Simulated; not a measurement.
# Zn2Ni2, PBE: a self-consistent calculation at fixed positions

Program: an electronic-structure code (development build), plane waves with its own PAW datasets. The cell is strained, with displaced atoms. It was generated, and needn't be a real material.

## Input

Lengths are in Å, energies in eV and positions fractional. Keys for the starting density, mixing and convergence are left out.

```yaml
crystal:
  lattice:
    - [3.928541, 0.046733, 0.026254]
    - [0.046733, 3.895993, 0.024002]
    - [0.021664, 0.019806, 3.238099]
  atoms:
    - { symbol: Zn, position: [0.010932, 0.488767, 0.474039] }
    - { symbol: Zn, position: [0.49153, 0.000299, 0.464437] }
    - { symbol: Ni, position: [0.504576, 0.426545, 0.00467] }
    - { symbol: Ni, position: [0.019279, 0.969591, 0.973278] }
kpoints:
  mp_grid: { grid: [5, 5, 6], shift: [0.0, 0.0, 0.5] }
magnetization:
  spin_polarized: false
scf:
  occupations: { method: fermi_dirac }
  lower_state_search: "off"
hamiltonian:
  pseudopotentials: { kind: paw }
  xc: pbe
basis:
  ecutwfc: 420
```

## Result

- Free energy: -18318.1244 eV per cell, -4579.5311 eV per atom (its zero depends on the PAW datasets)
- Energy extrapolated to zero smearing: -18318.0914 eV per cell
- Valence electrons: 60
- k-points at the start of the run: 75
- Spin: not polarised

Electrons near each atom are the smooth valence density's integral over a sphere (radii in Å: Zn 1.40, Ni 1.38). The spheres may overlap, only waves up to 11 Å⁻¹ are summed, and the values aren't ionic charges.

| Atom | Electrons |
|---|---|
| Zn 1 | 11.60 |
| Zn 2 | 11.68 |
| Ni 3 | 17.81 |
| Ni 4 | 17.74 |

Long-wave Fourier components of the smooth valence density, as its integral over the cell times exp(-iG·r), in electrons:

| h k l | d, Å | Re | Im |
|---|---|---|---|
| 1 0 0 | 3.927 | -0.12 | -2.58 |
| 0 1 0 | 3.895 | 1.34 | -4.58 |
| 0 0 1 | 3.238 | 10.8 | -1.45 |
| 1 1 0 | 2.799 | 8.85 | 6.04 |
| 1 -1 0 | 2.733 | 7.90 | -9.48 |
| 1 0 1 | 2.514 | -0.25 | 2.65 |
| 0 1 1 | 2.505 | 0.33 | -0.75 |
| 1 0 -1 | 2.482 | -0.42 | -3.06 |
| 0 1 -1 | 2.475 | 1.62 | -4.51 |
| 1 1 1 | 2.137 | 33.9 | 9.84 |
| 1 1 -1 | 2.099 | 33.5 | 1.60 |
| 1 -1 1 | 2.089 | 33.0 | -4.97 |
| 1 -1 -1 | 2.088 | 32.1 | -12.9 |
| 2 0 0 | 1.964 | 32.7 | -3.26 |

This state isn't known to be the ground state.
